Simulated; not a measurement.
# TaSe2Pb, a composed functional: a self-consistent calculation at fixed positions

Program: an electronic-structure code (development build), plane waves with its own PAW datasets. The cell is strained, with displaced atoms. It was generated, and needn't be a real material.

## Input

Lengths are in Å, energies in eV and positions fractional. Keys for the starting density, mixing and convergence are left out.

```yaml
crystal:
  lattice:
    - [3.438498, 0.052359, -0.082554]
    - [-1.673905, 3.048114, 0.047935]
    - [-0.224383, 0.020898, 9.44551]
  atoms:
    - { symbol: Ta, position: [0.281259, 0.618671, 0.522005] }
    - { symbol: Se, position: [0.029259, 0.054375, 0.299257] }
    - { symbol: Se, position: [0.068925, 0.05441, 0.704397] }
    - { symbol: Pb, position: [0.045428, 0.018068, 0.996671] }
kpoints:
  mp_grid: { grid: [4, 4, 1], shift: [0, 0, 0] }
magnetization:
  spin_polarized: false
scf:
  occupations: { method: methfessel_paxton, width: 0.1539 }
hamiltonian:
  pseudopotentials: { kind: paw }
  xc: { exchange: pbe, correlation: pbe, exx: { coeff: 0.338 } }
basis:
  ecutwfc: 420
```

## Result

The hybrid ran on the mesh above. Its free energy and density were then corrected to a 6×6×2 mesh, by adding the change that a PBE run showed between the two meshes.

- Free energy: -32780.0693 eV per cell, -8195.0173 eV per atom (its zero depends on the PAW datasets)
- Valence electrons: 59
- k-points at the start of the run: 10
- Spin: not polarised

Electrons near each atom are the smooth valence density's integral over a sphere (radii in Å: Ta 1.40, Se 1.40, Pb 1.40). The spheres may overlap, only waves up to 11 Å⁻¹ are summed, and the values aren't ionic charges.

| Atom | Electrons |
|---|---|
| Ta 1 | 10.87 |
| Se 2 | 14.94 |
| Se 3 | 15.24 |
| Pb 4 | 11.94 |

Long-wave Fourier components of the smooth valence density, as the integral over the cell of the density times exp(-iG·r), in electrons:

| h k l | d, Å | Re | Im |
|---|---|---|---|
| 0 0 1 | 9.437 | -7.91 | 1.99 |
| 0 0 2 | 4.719 | -2.75 | -1.63 |
| 0 0 3 | 3.146 | 19.3 | 2.68 |
| 0 1 0 | 3.073 | 23.5 | -3.85 |
| 1 0 0 | 3.037 | 26.6 | -15.1 |
| 1 -1 0 | 2.960 | 25.3 | 4.81 |
| 0 1 1 | 2.927 | 5.30 | -3.20 |
| 1 0 -1 | 2.925 | -1.16 | 6.55 |
| 0 1 -1 | 2.917 | 6.34 | -2.39 |
| 1 -1 -1 | 2.861 | 2.19 | -6.38 |
| 1 0 1 | 2.858 | 5.39 | 5.02 |
| 1 -1 1 | 2.790 | 5.57 | -6.38 |
| 1 0 -2 | 2.601 | -7.68 | -3.18 |
| 0 1 2 | 2.582 | -11.6 | 9.71 |

This state isn't known to be the ground state.
